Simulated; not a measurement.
# Pt4Sb4Fe4, PBE: a self-consistent calculation at fixed positions

Program: an electronic-structure code (development build), plane waves with its own PAW datasets. The cell is strained, with displaced atoms. It was generated, and needn't be a real material.

## Input

Lengths are in Å, energies in eV and positions fractional. Keys for the starting density, mixing and convergence are left out.

```yaml
crystal:
  lattice:
    - [6.710141, -0.062569, -0.032997]
    - [-0.062569, 6.579815, -0.025642]
    - [-0.032997, -0.025642, 6.536474]
  atoms:
    - { symbol: Pt, position: [0.971083, 0.044594, 0.034455] }
    - { symbol: Pt, position: [0.508249, 0.98057, 0.469502] }
    - { symbol: Pt, position: [0.481182, 0.50552, 0.019151] }
    - { symbol: Pt, position: [0.030814, 0.500209, 0.489885] }
    - { symbol: Sb, position: [0.397918, 0.416854, 0.349631] }
    - { symbol: Sb, position: [0.126634, 0.648497, 0.82048] }
    - { symbol: Sb, position: [0.911176, 0.119162, 0.642935] }
    - { symbol: Sb, position: [0.62147, 0.861166, 0.092118] }
    - { symbol: Fe, position: [0.567444, 0.561906, 0.660477] }
    - { symbol: Fe, position: [0.881796, 0.339728, 0.099798] }
    - { symbol: Fe, position: [0.130631, 0.893125, 0.35958] }
    - { symbol: Fe, position: [0.380345, 0.112484, 0.889368] }
kpoints:
  mp_grid: { grid: [3, 3, 3], shift: [0.0, 0.0, 0.0] }
magnetization:
  spin_polarized: false
scf:
  occupations: { method: fermi_dirac }
  lower_state_search: "off"
hamiltonian:
  pseudopotentials: { kind: paw }
  xc: pbe
basis:
  ecutwfc: 420
```

## Result

- Free energy: -93939.8809 eV per cell, -7828.3234 eV per atom (its zero depends on the PAW datasets)
- Energy extrapolated to zero smearing: -93939.3734 eV per cell
- Valence electrons: 196
- k-points at the start of the run: 14
- Spin: not polarised

Electrons near each atom are the smooth valence density's integral over a sphere (radii in Å: Pt 1.40, Sb 1.40, Fe 1.40). The spheres may overlap, only waves up to 11 Å⁻¹ are summed, and the values aren't ionic charges.

| Atom | Electrons |
|---|---|
| Pt 1 | 17.21 |
| Pt 2 | 16.74 |
| Pt 3 | 17.24 |
| Pt 4 | 16.97 |
| Sb 5 | 13.27 |
| Sb 6 | 13.02 |
| Sb 7 | 12.96 |
| Sb 8 | 13.13 |
| Fe 9 | 15.28 |
| Fe 10 | 15.67 |
| Fe 11 | 15.17 |
| Fe 12 | 15.04 |

Long-wave Fourier components of the smooth valence density, as its integral over the cell times exp(-iG·r), in electrons:

| h k l | d, Å | Re | Im |
|---|---|---|---|
| 1 0 0 | 6.709 | -3.50 | -7.33 |
| 0 1 0 | 6.579 | -0.63 | -4.10 |
| 0 0 1 | 6.536 | 6.50 | -3.31 |
| 1 -1 0 | 4.742 | 2.58 | 12.6 |
| 1 0 -1 | 4.705 | -4.13 | 12.3 |
| 1 0 1 | 4.658 | -2.72 | 7.63 |
| 0 1 -1 | 4.655 | 6.90 | -3.12 |
| 1 1 0 | 4.654 | 18.1 | -5.75 |
| 0 1 1 | 4.618 | 3.98 | -16.4 |
| 1 -1 -1 | 3.841 | 16.5 | 5.91 |
| 1 -1 1 | 3.836 | 22.1 | 4.81 |
| 1 1 -1 | 3.814 | 14.9 | -6.18 |
| 1 1 1 | 3.768 | 11.9 | -8.19 |
| 2 0 0 | 3.354 | 62.0 | 2.87 |

This state isn't known to be the ground state.
